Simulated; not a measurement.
# In2Li2O4, PBE: a self-consistent calculation at fixed positions

Program: an electronic-structure code (development build), plane waves with its own PAW datasets. The cell is strained, with displaced atoms. It was generated, and needn't be a real material. It carries a charge of -1 e.

## Input

Lengths are in Å, energies in eV and positions fractional. Keys for the starting density, mixing and convergence are left out.

```yaml
crystal:
  lattice:
    - [-0.106135, 4.445187, 0.011173]
    - [4.347925, -0.106135, 0.037327]
    - [2.081044, 2.157598, -4.451674]
  atoms:
    - { symbol: In, position: [0.983226, 0.957051, 0.061654], spin: 0.125 }
    - { symbol: In, position: [0.746262, 0.251501, 0.52048], spin: 0.125 }
    - { symbol: Li, position: [0.503991, 0.497014, 0.01736], spin: 0.125 }
    - { symbol: Li, position: [0.248988, 0.753847, 0.49533], spin: 0.125 }
    - { symbol: O, position: [0.247264, 0.24972, 0.498814], spin: 0.125 }
    - { symbol: O, position: [0.974697, 0.486579, 0.013396], spin: 0.125 }
    - { symbol: O, position: [0.480148, 0.990003, 0.005663], spin: 0.125 }
    - { symbol: O, position: [0.754289, 0.75437, 0.514486], spin: 0.125 }
kpoints:
  mp_grid: { grid: [5, 5, 4], shift: [0.0, 0.5, 0.5] }
magnetization:
  spin_polarized: true
scf:
  occupations: { method: fermi_dirac, width: 0.0576 }
hamiltonian:
  pseudopotentials: { kind: paw }
  xc: pbe
basis:
  ecutwfc: 420
total_charge: -1.0
```

## Result

- Free energy: -13866.5081 eV per cell, -1733.3135 eV per atom (its zero depends on the PAW datasets)
- Energy extrapolated to zero smearing: -13866.5013 eV per cell
- Valence electrons: 57
- k-points at the start of the run: 50
- Spin: collinear, with every site's spin moment under 0.01 μB

Electrons near each atom are the smooth valence density's integral over a sphere (radii in Å: In 1.40, Li 1.40, O 0.95). The spheres may overlap, only waves up to 11 Å⁻¹ are summed, and the values aren't ionic charges.

| Atom | Electrons |
|---|---|
| In 1 | 11.91 |
| In 2 | 11.82 |
| Li 3 | 3.23 |
| Li 4 | 3.16 |
| O 5 | 5.69 |
| O 6 | 5.71 |
| O 7 | 5.73 |
| O 8 | 5.78 |

Long-wave Fourier components of the smooth valence density, as the integral over the cell of the density times exp(-iG·r), in electrons:

| h k l | d, Å | Re | Im |
|---|---|---|---|
| 0 0 1 | 4.475 | -0.64 | -2.95 |
| 1 0 0 | 3.988 | 7.00 | 8.20 |
| 1 0 1 | 3.969 | 4.91 | -9.20 |
| 0 1 0 | 3.935 | 6.76 | -4.74 |
| 0 1 1 | 3.881 | 7.46 | 6.19 |
| 1 -1 0 | 3.183 | -0.06 | -2.28 |
| 1 1 1 | 3.033 | 0.12 | -1.42 |
| 1 -1 1 | 2.605 | -0.68 | -4.04 |
| 1 -1 -1 | 2.583 | 0.17 | 1.18 |
| 1 1 0 | 2.530 | 0.09 | 0.84 |
| 1 1 2 | 2.492 | -0.21 | -4.25 |
| 1 0 -1 | 2.483 | 4.96 | -1.38 |
| 0 1 -1 | 2.480 | 2.79 | 7.90 |
| 1 0 2 | 2.470 | 5.76 | 0.63 |

This state isn't known to be the ground state.
